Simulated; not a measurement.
# Cr2S2, revPBE with spin-orbit coupling: a self-consistent calculation at fixed positions

Program: an electronic-structure code (development build), plane waves with its own PAW datasets. The cell is a known structure type with other elements put in, at an estimated volume. It was generated, and needn't be a real material.

## Input

Lengths are in Å, energies in eV and positions fractional. Keys for the starting density, mixing and convergence are left out.

```yaml
crystal:
  lattice:
    - [0.0, 5.289858, 5.289858]
    - [2.644929, 0.0, 2.644929]
    - [2.644929, 2.644929, 0.0]
  atoms:
    - { symbol: Cr, position: [0.0, 0.0, 0.0], spin: 1.99, spin_axis: [0.0, 0.0, 1.0] }
    - { symbol: S, position: [0.125, 0.25, 0.25] }
    - { symbol: Cr, position: [0.5, 0.0, 0.0], spin: 1.99, spin_axis: [0.86603, 0.0, -0.5] }
    - { symbol: S, position: [0.625, 0.25, 0.25] }
kpoints:
  mp_grid: { grid: [3, 6, 6], shift: [0.5, 0.0, 0.0] }
magnetization:
  noncollinear: true
  spin_orbit: true
scf:
  occupations: { method: methfessel_paxton, width: 0.0314 }
hamiltonian:
  pseudopotentials: { kind: paw_fr }
  xc: revpbe
basis:
  ecutwfc: 420
```

## Result

The moments were held by a constraint that the input above leaves out: spin_locking {"lock_directions": true}.

- Free energy: -8572.8082 eV per cell, -2143.2021 eV per atom (its zero depends on the PAW datasets)
- Energy extrapolated to zero smearing: -8572.8082 eV per cell
- Valence electrons: 40
- k-points at the start of the run: 108
- Spin: spinor wavefunctions
- Total spin moment of the cell: about (2.8, 0.0, 1.6) μB

Electrons near each atom are the smooth valence density's integral over a sphere (radii in Å: Cr 1.40, S 1.32). The spheres may overlap, only waves up to 11 Å⁻¹ are summed, and the values aren't ionic charges. The spin moments are the program's own, under a smooth weight round each atom that overlaps its neighbours', so an atom can show some of a neighbour's spin and they needn't add up to the total.

| Atom | Electrons | Spin moment (x, y, z), μB |
|---|---|---|
| Cr 1 | 13.49 | 0.00, 0.00, 2.80 |
| S 2 | 5.66 | 0.03, 0.00, 0.08 |
| Cr 3 | 13.49 | 2.42, 0.00, -1.40 |
| S 4 | 5.66 | 0.08, 0.00, -0.02 |

Long-wave Fourier components of the smooth valence density, as the integral over the cell of the density times exp(-iG·r), in electrons:

| h k l | d, Å | Re | Im |
|---|---|---|---|
| 0 0 1 | 3.054 | 19.0 | -5.46 |
| 0 1 0 | 3.054 | 19.0 | -5.46 |
| 2 0 0 | 3.054 | 18.9 | -5.45 |
| 2 1 1 | 3.054 | 19.0 | 5.46 |
| 0 1 1 | 2.645 | 13.1 | 0.02 |
| 2 0 1 | 2.645 | 13.1 | -0.02 |
| 2 1 0 | 2.645 | 13.1 | -0.02 |
| 0 1 -1 | 1.870 | 13.5 | 0.00 |
| 2 0 -1 | 1.870 | 13.5 | 0.01 |
| 2 1 2 | 1.870 | 13.5 | 0.00 |
| 2 2 1 | 1.870 | 13.5 | 0.00 |
| 2 -1 0 | 1.870 | 13.5 | 0.01 |
| 4 1 1 | 1.870 | 13.5 | 0.01 |
| 0 1 2 | 1.595 | 9.93 | 0.10 |
